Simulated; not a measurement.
# Te2Rb4B6, a composed functional: a self-consistent calculation at fixed positions

Program: an electronic-structure code (development build), plane waves with its own PAW datasets. The cell is a known structure type with other elements put in, at an estimated volume. It was generated, and needn't be a real material.

## Input

Lengths are in Å, energies in eV and positions fractional. Keys for the starting density, mixing and convergence are left out.

```yaml
crystal:
  lattice:
    - [0.0, 6.371257, 0.0]
    - [5.525689, -3.185628, 0.0]
    - [0.0, 0.0, -7.364308]
  atoms:
    - { symbol: Te, position: [0.34, 0.68, 0.648] }
    - { symbol: Te, position: [0.66, 0.32, 0.352] }
    - { symbol: Rb, position: [0.666, 0.332, 0.875] }
    - { symbol: Rb, position: [0.334, 0.668, 0.125] }
    - { symbol: B, position: [0.766, 0.532, 0.546] }
    - { symbol: B, position: [0.234, 0.468, 0.454] }
    - { symbol: Rb, position: [0.0, 0.0, 0.5] }
    - { symbol: Rb, position: [0.0, 0.0, 0.0] }
    - { symbol: B, position: [0.19, 0.81, 0.781] }
    - { symbol: B, position: [0.38, 0.19, 0.219] }
    - { symbol: B, position: [0.81, 0.19, 0.219] }
    - { symbol: B, position: [0.62, 0.81, 0.781] }
kpoints:
  mp_grid: { grid: [3, 3, 3], shift: [0.0, 0.5, 0.0] }
magnetization:
  spin_polarized: false
scf:
  occupations: { method: fermi_dirac }
  lower_state_search: "off"
hamiltonian:
  pseudopotentials: { kind: paw }
  xc: { exchange: r2scan, correlation: pbe }
basis:
  ecutwfc: 500
```

## Result

- Free energy: -28009.0321 eV per cell, -2334.0860 eV per atom (its zero depends on the PAW datasets)
- Energy extrapolated to zero smearing: -28008.8607 eV per cell
- Valence electrons: 86
- k-points at the start of the run: 10
- Spin: not polarised

Electrons near each atom are the smooth valence density's integral over a sphere (radii in Å: Te 1.40, Rb 1.40, B 1.15). The spheres may overlap, only waves up to 11 Å⁻¹ are summed, and the values aren't ionic charges.

| Atom | Electrons |
|---|---|
| Te 1 | 15.19 |
| Te 2 | 15.19 |
| Rb 3 | 7.56 |
| Rb 4 | 7.56 |
| B 5 | 2.83 |
| B 6 | 2.83 |
| Rb 7 | 7.61 |
| Rb 8 | 7.66 |
| B 9 | 2.91 |
| B 10 | 2.91 |
| B 11 | 2.91 |
| B 12 | 2.91 |

Long-wave Fourier components of the smooth valence density, as its integral over the cell times exp(-iG·r), in electrons:

| h k l | d, Å | Re | Im |
|---|---|---|---|
| 0 0 1 | 7.364 | -9.27 | 0.00 |
| 0 1 0 | 5.526 | -5.23 | 0.00 |
| 1 0 0 | 5.520 | -8.57 | 0.00 |
| 1 -1 0 | 5.520 | -8.57 | 0.00 |
| 0 1 1 | 4.420 | -11.6 | 0.00 |
| 0 1 -1 | 4.420 | 25.4 | 0.00 |
| 1 0 1 | 4.417 | 11.1 | 0.00 |
| 1 0 -1 | 4.417 | -5.89 | 0.00 |
| 1 -1 1 | 4.417 | -5.89 | 0.00 |
| 1 -1 -1 | 4.417 | 11.1 | 0.00 |
| 0 0 2 | 3.682 | 0.46 | 0.00 |
| 1 1 0 | 3.189 | 36.8 | 0.00 |
| 1 -2 0 | 3.189 | 36.8 | 0.00 |
| 2 -1 0 | 3.186 | 35.0 | 0.00 |

This state isn't known to be the ground state.
